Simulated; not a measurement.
# B6Rh3Ru2, PBE with spin-orbit coupling: a self-consistent calculation at fixed positions

Program: an electronic-structure code (development build), plane waves with its own PAW datasets. The cell is a known structure type with other elements put in, at an estimated volume. It was generated, and needn't be a real material.

## Input

Lengths are in Å, energies in eV and positions fractional. Keys for the starting density, mixing and convergence are left out.

```yaml
crystal:
  lattice:
    - [3.688563, 4.134485, 0.0]
    - [3.688563, -4.134485, 0.0]
    - [0.0, 0.0, -3.316401]
  atoms:
    - { symbol: B, position: [0.326, 0.326, 0.5] }
    - { symbol: B, position: [0.674, 0.674, 0.5] }
    - { symbol: Rh, position: [0.0, 0.0, 0.5] }
    - { symbol: B, position: [0.391, 0.077, 0.5] }
    - { symbol: B, position: [0.609, 0.923, 0.5] }
    - { symbol: B, position: [0.077, 0.391, 0.5] }
    - { symbol: B, position: [0.923, 0.609, 0.5] }
    - { symbol: Rh, position: [0.2246, 0.2246, 0.0] }
    - { symbol: Rh, position: [0.7754, 0.7754, 0.0] }
    - { symbol: Ru, position: [0.2728, 0.7272, 0.0] }
    - { symbol: Ru, position: [0.7272, 0.2728, 0.0] }
kpoints:
  mp_grid: { grid: [3, 3, 5], shift: [0.0, 0.0, 0.0] }
magnetization:
  noncollinear: true
  spin_orbit: true
scf:
  occupations: { method: fermi_dirac }
hamiltonian:
  pseudopotentials: { kind: paw_fr }
  xc: pbe
basis:
  ecutwfc: 420
```

## Result

- Free energy: -31897.7531 eV per cell, -2899.7957 eV per atom (its zero depends on the PAW datasets)
- Energy extrapolated to zero smearing: -31897.6368 eV per cell
- Valence electrons: 101
- k-points at the start of the run: 12
- Spin: spinor wavefunctions, with every site's spin moment under 0.01 μB

Electrons near each atom are the smooth valence density's integral over a sphere (radii in Å: B 1.15, Rh 1.40, Ru 1.40). The spheres may overlap, only waves up to 11 Å⁻¹ are summed, and the values aren't ionic charges.

| Atom | Electrons |
|---|---|
| B 1 | 4.64 |
| B 2 | 4.64 |
| Rh 3 | 17.52 |
| B 4 | 3.91 |
| B 5 | 3.91 |
| B 6 | 3.91 |
| B 7 | 3.91 |
| Rh 8 | 17.89 |
| Rh 9 | 17.89 |
| Ru 10 | 15.01 |
| Ru 11 | 15.01 |

Long-wave Fourier components of the smooth valence density, as its integral over the cell times exp(-iG·r), in electrons:

| h k l | d, Å | Re | Im |
|---|---|---|---|
| 0 1 0 | 5.505 | 13.8 | 0.00 |
| 1 0 0 | 5.505 | 13.8 | 0.00 |
| 1 -1 0 | 4.135 | 17.1 | 0.00 |
| 1 1 0 | 3.689 | 2.12 | 0.00 |
| 0 0 1 | 3.316 | 22.7 | 0.00 |
| 0 1 1 | 2.841 | -8.67 | 0.00 |
| 0 1 -1 | 2.841 | -8.67 | 0.00 |
| 1 0 1 | 2.841 | -8.67 | 0.00 |
| 1 0 -1 | 2.841 | -8.67 | 0.00 |
| 0 2 0 | 2.752 | -25.4 | 0.00 |
| 2 0 0 | 2.752 | -25.4 | 0.00 |
| 1 -1 1 | 2.587 | -7.04 | 0.00 |
| 1 -1 -1 | 2.587 | -7.04 | 0.00 |
| 1 -2 0 | 2.582 | 17.7 | 0.00 |

This state isn't known to be the ground state.
